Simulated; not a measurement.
# O3VCe, PBE0: a self-consistent calculation at fixed positions

Program: an electronic-structure code (development build), plane waves with its own PAW datasets. The cell is a known structure type with other elements put in, at an estimated volume. It was generated, and needn't be a real material.

## Input

Lengths are in Å, energies in eV and positions fractional. Keys for the starting density, mixing and convergence are left out.

```yaml
crystal:
  lattice:
    - [3.959602, 0.0, 0.0]
    - [0.0, 3.959602, 0.0]
    - [0.0, 0.0, 3.959602]
  atoms:
    - { symbol: O, position: [0.5, 0.5, 0.0], spin: 0.0 }
    - { symbol: O, position: [0.0, 0.5, 0.5], spin: 0.0 }
    - { symbol: O, position: [0.5, 0.0, 0.5], spin: 0.0 }
    - { symbol: V, position: [0.5, 0.5, 0.5], spin: 2.0 }
    - { symbol: Ce, position: [0.0, 0.0, 0.0], spin: 1.0 }
kpoints:
  mp_grid: { grid: [5, 5, 5], shift: [0, 0, 0] }
magnetization:
  spin_polarized: true
scf:
  occupations: { method: fermi_dirac }
hamiltonian:
  pseudopotentials: { kind: paw }
  xc: pbe0
basis:
  ecutwfc: 420
```

## Result

- Free energy: -11198.7969 eV per cell, -2239.7594 eV per atom (its zero depends on the PAW datasets)
- Energy extrapolated to zero smearing: -11198.7969 eV per cell
- Valence electrons: 43
- k-points at the start of the run: 10
- Spin: collinear
- Total spin moment of the cell: about 3.0 μB

Electrons near each atom are the smooth valence density's integral over a sphere (radii in Å: O 0.95, V 1.40, Ce 1.40). The spheres may overlap, only waves up to 11 Å⁻¹ are summed, and the values aren't ionic charges. The spin moments are the program's own, from other spheres that don't overlap.

| Atom | Electrons | Spin moment, μB |
|---|---|---|
| O 1 | 5.76 | 0.01 |
| O 2 | 5.76 | 0.01 |
| O 3 | 5.76 | 0.01 |
| V 4 | 13.06 | 1.49 |
| Ce 5 | 9.07 | 1.00 |

Long-wave Fourier components of the smooth valence density, as the integral over the cell of the density times exp(-iG·r), in electrons:

| h k l | d, Å | Re | Im |
|---|---|---|---|
| 0 0 1 | 3.960 | -8.37 | 0.00 |
| 0 1 0 | 3.960 | -8.37 | 0.00 |
| 1 0 0 | 3.960 | -8.37 | 0.00 |
| 0 1 1 | 2.800 | 7.57 | 0.00 |
| 0 1 -1 | 2.800 | 7.48 | 0.00 |
| 1 0 1 | 2.800 | 7.48 | 0.00 |
| 1 0 -1 | 2.800 | 7.57 | 0.00 |
| 1 1 0 | 2.800 | 7.48 | 0.00 |
| 1 -1 0 | 2.800 | 7.57 | 0.00 |
| 1 1 1 | 2.286 | 6.77 | 0.00 |
| 1 1 -1 | 2.286 | 6.77 | 0.00 |
| 1 -1 1 | 2.286 | 6.77 | 0.00 |
| 1 -1 -1 | 2.286 | 6.70 | 0.00 |
| 0 0 2 | 1.980 | 16.1 | 0.00 |

A later search on this cell and these settings reached a state 1.2 meV per atom lower, so the state above isn't the ground state. A hybrid can settle in a wrong state on a partly filled d or f shell, so these values are doubtful.
